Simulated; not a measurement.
# Sb2Rb2Mn2, ωPBEh: a self-consistent calculation at fixed positions

Program: an electronic-structure code (development build), plane waves with its own PAW datasets. The cell matches entry 1538916 of the Crystallography Open Database, at 1.038 times its volume per atom.

## Input

Lengths are in Å, energies in eV and positions fractional. Keys for the starting density, mixing and convergence are left out.

```yaml
crystal:
  lattice:
    - [4.792893, 0.0, 0.0]
    - [0.0, 4.792893, 0.0]
    - [0.0, 0.0, 8.571692]
  atoms:
    - { symbol: Sb, position: [0.0, 0.5, 0.178] }
    - { symbol: Sb, position: [0.5, 0.0, 0.822] }
    - { symbol: Rb, position: [0.0, 0.5, 0.646] }
    - { symbol: Rb, position: [0.5, 0.0, 0.354] }
    - { symbol: Mn, position: [0.0, 0.0, 0.0], spin: 4.5 }
    - { symbol: Mn, position: [0.5, 0.5, 0.0], spin: -4.5 }
kpoints:
  mp_grid: { grid: [4, 4, 2], shift: [0, 0, 0] }
magnetization:
  spin_polarized: true
scf:
  occupations: { method: fermi_dirac }
hamiltonian:
  pseudopotentials: { kind: paw }
  xc: wpbeh
basis:
  ecutwfc: 420
```

## Result

- Free energy: -27309.6359 eV per cell, -4551.6060 eV per atom (its zero depends on the PAW datasets)
- Energy extrapolated to zero smearing: -27309.6359 eV per cell
- Valence electrons: 78
- k-points at the start of the run: 12
- Spin: collinear
- Total spin moment of the cell: about 0.0 μB

Electrons near each atom are the smooth valence density's integral over a sphere (radii in Å: Sb 1.40, Rb 1.40, Mn 1.40). The spheres may overlap, only waves up to 11 Å⁻¹ are summed, and the values aren't ionic charges. The spin moments are the program's own, from other spheres that don't overlap.

| Atom | Electrons | Spin moment, μB |
|---|---|---|
| Sb 1 | 13.24 | 0.00 |
| Sb 2 | 13.24 | 0.00 |
| Rb 3 | 7.47 | 0.00 |
| Rb 4 | 7.47 | 0.00 |
| Mn 5 | 13.85 | 4.47 |
| Mn 6 | 13.85 | -4.47 |

Long-wave Fourier components of the smooth valence density, as its integral over the cell times exp(-iG·r), in electrons:

| h k l | d, Å | Re | Im |
|---|---|---|---|
| 0 0 1 | 8.572 | 31.0 | 0.00 |
| 0 0 2 | 4.286 | 6.97 | 0.00 |
| 0 1 1 | 4.183 | 0.00 | 11.2 |
| 0 1 -1 | 4.183 | 0.00 | -11.2 |
| 1 0 1 | 4.183 | 0.00 | -11.2 |
| 1 0 -1 | 4.183 | 0.00 | 11.2 |
| 1 1 0 | 3.389 | -7.31 | 0.00 |
| 1 -1 0 | 3.389 | -7.31 | 0.00 |
| 0 1 2 | 3.195 | 0.00 | 23.4 |
| 0 1 -2 | 3.195 | 0.00 | -23.4 |
| 1 0 2 | 3.195 | 0.00 | -23.4 |
| 1 0 -2 | 3.195 | 0.00 | 23.4 |
| 1 1 1 | 3.152 | 18.5 | 0.00 |
| 1 1 -1 | 3.152 | 18.5 | 0.00 |

This state isn't known to be the ground state.
